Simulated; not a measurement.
# Ni4Sb4S4, r2SCAN: a self-consistent calculation at fixed positions

Program: an electronic-structure code (development build), plane waves with its own PAW datasets. The cell is a known structure type with other elements put in, at an estimated volume. It was generated, and needn't be a real material.

## Input

Lengths are in Å, energies in eV and positions fractional. Keys for the starting density, mixing and convergence are left out.

```yaml
crystal:
  lattice:
    - [6.002577, 0.0, 0.0]
    - [0.0, 6.002577, 0.0]
    - [0.0, 0.0, 6.002577]
  atoms:
    - { symbol: Ni, position: [0.9944, 0.9944, 0.9944] }
    - { symbol: Ni, position: [0.5056, 0.0056, 0.4944] }
    - { symbol: Ni, position: [0.4944, 0.5056, 0.0056] }
    - { symbol: Ni, position: [0.0056, 0.4944, 0.5056] }
    - { symbol: Sb, position: [0.6182, 0.6182, 0.6182] }
    - { symbol: Sb, position: [0.8818, 0.3818, 0.1182] }
    - { symbol: Sb, position: [0.1182, 0.8818, 0.3818] }
    - { symbol: Sb, position: [0.3818, 0.1182, 0.8818] }
    - { symbol: S, position: [0.3849, 0.3849, 0.3849] }
    - { symbol: S, position: [0.1151, 0.6151, 0.8849] }
    - { symbol: S, position: [0.8849, 0.1151, 0.6151] }
    - { symbol: S, position: [0.6151, 0.8849, 0.1151] }
kpoints:
  mp_grid: { grid: [3, 3, 3], shift: [0.0, 0.0, 0.0] }
magnetization:
  spin_polarized: false
scf:
  occupations: { method: fermi_dirac }
  lower_state_search: "off"
hamiltonian:
  pseudopotentials: { kind: paw }
  xc: r2scan
basis:
  ecutwfc: 500
```

## Result

- Free energy: -53004.7833 eV per cell, -4417.0653 eV per atom (its zero depends on the PAW datasets)
- Energy extrapolated to zero smearing: -53004.6876 eV per cell
- Valence electrons: 156
- k-points at the start of the run: 4
- Spin: not polarised

Electrons near each atom are the smooth valence density's integral over a sphere (radii in Å: Ni 1.38, Sb 1.40, S 1.32). The spheres may overlap, only waves up to 11 Å⁻¹ are summed, and the values aren't ionic charges.

| Atom | Electrons |
|---|---|
| Ni 1 | 17.81 |
| Ni 2 | 17.81 |
| Ni 3 | 17.81 |
| Ni 4 | 17.81 |
| Sb 5 | 13.22 |
| Sb 6 | 13.22 |
| Sb 7 | 13.22 |
| Sb 8 | 13.22 |
| S 9 | 5.41 |
| S 10 | 5.41 |
| S 11 | 5.41 |
| S 12 | 5.41 |

Long-wave Fourier components of the smooth valence density, as its integral over the cell times exp(-iG·r), in electrons:

| h k l | d, Å | Re | Im |
|---|---|---|---|
| 0 1 1 | 4.245 | 0.00 | -12.2 |
| 0 1 -1 | 4.245 | 0.00 | -12.2 |
| 1 0 1 | 4.245 | 0.00 | -12.2 |
| 1 0 -1 | 4.245 | 0.00 | 12.2 |
| 1 1 0 | 4.245 | 0.00 | -12.2 |
| 1 -1 0 | 4.245 | 0.00 | -12.2 |
| 1 1 1 | 3.466 | 36.9 | -8.47 |
| 1 1 -1 | 3.466 | 36.9 | 8.47 |
| 1 -1 1 | 3.466 | 36.9 | 8.47 |
| 1 -1 -1 | 3.466 | 36.9 | -8.47 |
| 0 0 2 | 3.001 | 58.8 | 0.00 |
| 0 2 0 | 3.001 | 58.8 | 0.00 |
| 2 0 0 | 3.001 | 58.8 | 0.00 |
| 0 1 2 | 2.684 | 0.00 | 20.6 |

This state isn't known to be the ground state.
